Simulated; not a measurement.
# SAg3, BLYP: a self-consistent calculation at fixed positions

Program: an electronic-structure code (development build), plane waves with its own PAW datasets. The system is an isolated atom, molecule or cluster in a periodic box.

## Input

Lengths are in Å, energies in eV and positions fractional. Keys for the starting density, mixing and convergence are left out.

```yaml
crystal:
  lattice:
    - [15.188985, 0.0, 0.0]
    - [0.0, 14.692542, 0.0]
    - [0.0, 0.0, 13.370885]
  atoms:
    - { symbol: S, position: [0.567451077, 0.418107742, 0.570580047] }
    - { symbol: Ag, position: [0.632780702, 0.620372818, 0.582848225] }
    - { symbol: Ag, position: [0.367219298, 0.379627182, 0.537892927] }
    - { symbol: Ag, position: [0.453079123, 0.579573588, 0.417151775] }
kpoints:
  mp_grid: { grid: [1, 1, 1], shift: [0.0, 0.0, 0.0] }
magnetization:
  spin_polarized: false
scf:
  occupations: { method: methfessel_paxton, width: 0.03 }
  lower_state_search: "off"
hamiltonian:
  pseudopotentials: { kind: paw }
  xc: blyp
total_charge: 1
basis:
  ecutwfc: 420
```

## Result

- Free energy: -23713.5330 eV per cell, -5928.3833 eV per atom (its zero depends on the PAW datasets)
- Energy extrapolated to zero smearing: -23713.5330 eV per cell
- Valence electrons: 62
- k-points at the start of the run: 1
- Spin: not polarised

Electrons near each atom are the smooth valence density's integral over a sphere (radii in Å: S 1.32, Ag 1.40). The spheres may overlap, only waves up to 11 Å⁻¹ are summed, and the values aren't ionic charges.

| Atom | Electrons |
|---|---|
| S 1 | 4.78 |
| Ag 2 | 17.66 |
| Ag 3 | 17.66 |
| Ag 4 | 17.66 |

Long-wave Fourier components of the smooth valence density, as its integral over the cell times exp(-iG·r), in electrons:

| h k l | d, Å | Re | Im |
|---|---|---|---|
| 1 0 0 | 15.189 | -47.6 | -2.84 |
| 0 1 0 | 14.693 | -47.9 | 5.80 |
| 0 0 1 | 13.371 | -54.6 | 6.82 |
| 1 1 0 | 10.560 | 22.9 | -3.13 |
| 1 -1 0 | 10.560 | 51.9 | 8.13 |
| 1 0 1 | 10.036 | 34.9 | 1.18 |
| 1 0 -1 | 10.036 | 48.8 | 6.33 |
| 0 1 1 | 9.889 | 44.4 | -7.53 |
| 0 1 -1 | 9.889 | 40.0 | 0.25 |
| 1 1 1 | 8.287 | -16.9 | -5.52 |
| 1 1 -1 | 8.287 | -22.1 | 7.21 |
| 1 -1 1 | 8.287 | -37.6 | 1.12 |
| 1 -1 -1 | 8.287 | -54.4 | -15.2 |
| 2 0 0 | 7.595 | 14.9 | 5.64 |

This state isn't known to be the ground state.
